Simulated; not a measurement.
# ScC, r2SCAN: a self-consistent calculation at fixed positions

Program: an electronic-structure code (development build), plane waves with its own PAW datasets. The cell is a known structure type with other elements put in, then strained and with its atoms displaced. It was generated, and needn't be a real material.

## Input

Lengths are in Å, energies in eV and positions fractional. Keys for the starting density, mixing and convergence are left out.

```yaml
crystal:
  lattice:
    - [0.002803, 2.300243, 2.305079]
    - [2.298795, 0.002859, 2.305023]
    - [2.303027, 2.30442, -0.001373]
  atoms:
    - { symbol: Sc, position: [0.945849, 0.055414, 0.022901] }
    - { symbol: C, position: [0.499077, 0.540175, 0.466055] }
kpoints:
  mp_grid: { grid: [7, 7, 7], shift: [0.5, 0.5, 0.5] }
magnetization:
  spin_polarized: false
scf:
  occupations: { method: fermi_dirac }
  lower_state_search: "off"
hamiltonian:
  pseudopotentials: { kind: paw }
  xc: r2scan
basis:
  ecutwfc: 500
```

## Result

- Free energy: -2392.6412 eV per cell, -1196.3206 eV per atom (its zero depends on the PAW datasets)
- Energy extrapolated to zero smearing: -2392.6192 eV per cell
- Valence electrons: 15
- k-points at the start of the run: 172
- Spin: not polarised

Electrons near each atom are the smooth valence density's integral over a sphere (radii in Å: Sc 1.40, C 1.06). The spheres may overlap, only waves up to 11 Å⁻¹ are summed, and the values aren't ionic charges.

| Atom | Electrons |
|---|---|
| Sc 1 | 10.00 |
| C 2 | 3.73 |

Long-wave Fourier components of the smooth valence density, as the integral over the cell of the density times exp(-iG·r), in electrons:

| h k l | d, Å | Re | Im |
|---|---|---|---|
| 0 0 1 | 2.662 | 3.60 | -1.28 |
| 1 1 1 | 2.660 | 3.54 | -0.80 |
| 1 0 0 | 2.655 | 3.28 | 1.90 |
| 0 1 0 | 2.655 | 3.33 | -1.43 |
| 1 1 0 | 2.306 | 6.48 | -0.47 |
| 1 0 1 | 2.301 | 6.37 | 1.31 |
| 0 1 1 | 2.300 | 5.94 | -2.31 |
| 0 1 -1 | 1.629 | 3.32 | -0.85 |
| 1 1 2 | 1.629 | 3.31 | -0.71 |
| 1 0 -1 | 1.629 | 3.11 | 1.19 |
| 2 1 1 | 1.628 | 3.40 | 0.51 |
| 1 2 1 | 1.628 | 3.08 | -1.53 |
| 1 -1 0 | 1.624 | 2.77 | 1.94 |
| 1 1 -1 | 1.391 | 1.71 | 0.40 |

This state isn't known to be the ground state.
